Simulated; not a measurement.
# OsLi, HSE06: a self-consistent calculation at fixed positions

Program: an electronic-structure code (development build), plane waves with its own PAW datasets. The cell is a known structure type with other elements put in, at an estimated volume. It was generated, and needn't be a real material.

## Input

Lengths are in Å, energies in eV and positions fractional. Keys for the starting density, mixing and convergence are left out.

```yaml
crystal:
  lattice:
    - [0.0, 2.362986, 2.362986]
    - [2.362986, 0.0, 2.362986]
    - [2.362986, 2.362986, 0.0]
  atoms:
    - { symbol: Os, position: [0.0, 0.0, 0.0] }
    - { symbol: Li, position: [0.5, 0.5, 0.5] }
kpoints:
  mp_grid: { grid: [4, 4, 4], shift: [0, 0, 0] }
magnetization:
  spin_polarized: false
scf:
  occupations: { method: fermi_dirac }
hamiltonian:
  pseudopotentials: { kind: paw }
  xc: hse06
basis:
  ecutwfc: 420
```

## Result

The hybrid ran on the mesh above. Its free energy and density were then corrected to a 7×7×7 mesh, by adding the change that a PBE run showed between the two meshes.

- Free energy: -11587.4556 eV per cell, -5793.7278 eV per atom (its zero depends on the PAW datasets)
- Valence electrons: 19
- k-points at the start of the run: 8
- Spin: not polarised

Electrons near each atom are the smooth valence density's integral over a sphere (radii in Å: Os 1.40, Li 1.40). The spheres may overlap, only waves up to 11 Å⁻¹ are summed, and the values aren't ionic charges.

| Atom | Electrons |
|---|---|
| Os 1 | 14.47 |
| Li 2 | 4.28 |

Long-wave Fourier components of the smooth valence density, as its integral over the cell times exp(-iG·r), in electrons:

| h k l | d, Å | Re | Im |
|---|---|---|---|
| 0 0 1 | 2.728 | 6.28 | 0.00 |
| 0 1 0 | 2.728 | 6.28 | 0.00 |
| 1 0 0 | 2.728 | 6.28 | 0.00 |
| 1 1 1 | 2.728 | 6.28 | 0.00 |
| 0 1 1 | 2.363 | 8.34 | 0.00 |
| 1 0 1 | 2.363 | 8.34 | 0.00 |
| 1 1 0 | 2.363 | 8.34 | 0.00 |
| 0 1 -1 | 1.671 | 4.80 | 0.00 |
| 1 0 -1 | 1.671 | 4.80 | 0.00 |
| 1 1 2 | 1.671 | 4.80 | 0.00 |
| 1 2 1 | 1.671 | 4.80 | 0.00 |
| 1 -1 0 | 1.671 | 4.80 | 0.00 |
| 2 1 1 | 1.671 | 4.80 | 0.00 |
| 0 1 2 | 1.425 | 1.08 | 0.00 |

This state isn't known to be the ground state.
